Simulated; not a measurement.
# PdRb2Cl6, r2SCAN +U: a self-consistent calculation at fixed positions

Program: an electronic-structure code (development build), plane waves with its own PAW datasets. The cell is a known structure type with other elements put in, at an estimated volume. It was generated, and needn't be a real material.

## Input

Lengths are in Å, energies in eV and positions fractional. Keys for the starting density, mixing and convergence are left out.

```yaml
crystal:
  lattice:
    - [0.0, 4.77394847, 4.77394847]
    - [4.77394847, 0.0, 4.77394847]
    - [4.77394847, 4.77394847, 0.0]
  atoms:
    - { symbol: Pd, position: [0.0, 0.0, 0.0], spin: -2.51 }
    - { symbol: Rb, position: [0.25, 0.25, 0.25] }
    - { symbol: Rb, position: [0.75, 0.75, 0.75] }
    - { symbol: Cl, position: [0.75, 0.25, 0.25] }
    - { symbol: Cl, position: [0.25, 0.75, 0.25] }
    - { symbol: Cl, position: [0.25, 0.75, 0.75] }
    - { symbol: Cl, position: [0.75, 0.25, 0.75] }
    - { symbol: Cl, position: [0.25, 0.25, 0.75] }
    - { symbol: Cl, position: [0.75, 0.75, 0.25] }
kpoints:
  mp_grid: { grid: [3, 3, 3], shift: [0.0, 0.0, 0.0] }
magnetization:
  spin_polarized: true
scf:
  occupations: { method: fermi_dirac }
hamiltonian:
  pseudopotentials: { kind: paw }
  xc: r2scan
  hubbard:
    projectors: all-electron-ortho-atomic
    sites: [{ species: Pd, l: d, u_eff: 2.72 }]
total_charge: -1
basis:
  ecutwfc: 500
```

## Result

- Free energy: -20049.1101 eV per cell, -2227.6789 eV per atom (its zero depends on the PAW datasets)
- Valence electrons: 79
- Spin: collinear
- Total spin moment of the cell: about -1.0 μB

Electrons near each atom are the smooth valence density's integral over a sphere (radii in Å: Pd 1.40, Rb 1.40, Cl 1.28). The spheres may overlap, only waves up to 11 Å⁻¹ are summed, and the values aren't ionic charges. The spin moments are the program's own, from other spheres that don't overlap.

| Atom | Electrons | Spin moment, μB |
|---|---|---|
| Pd 1 | 17.40 | -0.66 |
| Rb 2 | 7.49 | 0.00 |
| Rb 3 | 7.49 | 0.00 |
| Cl 4 | 6.26 | -0.04 |
| Cl 5 | 6.26 | -0.04 |
| Cl 6 | 6.26 | -0.04 |
| Cl 7 | 6.26 | -0.04 |
| Cl 8 | 6.26 | -0.04 |
| Cl 9 | 6.26 | -0.04 |

Eigenvalues of the Hubbard occupation matrices (spin up; spin down):

- Pd 1 4d: 0.54 0.54 0.99 0.99 0.99; 0.85 0.85 0.99 0.99 0.99

Long-wave Fourier components of the smooth valence density, as its integral over the cell times exp(-iG·r), in electrons:

| h k l | d, Å | Re | Im |
|---|---|---|---|
| 0 0 1 | 5.513 | 15.5 | 0.00 |
| 0 1 0 | 5.513 | 15.5 | 0.00 |
| 1 0 0 | 5.513 | 15.5 | 0.00 |
| 1 1 1 | 5.513 | 15.5 | 0.00 |
| 0 1 1 | 4.774 | 12.9 | 0.00 |
| 1 0 1 | 4.774 | 12.9 | 0.00 |
| 1 1 0 | 4.774 | 12.9 | 0.00 |
| 0 1 -1 | 3.376 | 13.8 | 0.00 |
| 1 0 -1 | 3.376 | 13.8 | 0.00 |
| 1 1 2 | 3.376 | 13.8 | 0.00 |
| 1 2 1 | 3.376 | 13.8 | 0.00 |
| 1 -1 0 | 3.376 | 13.8 | 0.00 |
| 2 1 1 | 3.376 | 13.8 | 0.00 |
| 0 1 2 | 2.879 | 11.2 | 0.00 |

This state isn't known to be the ground state.
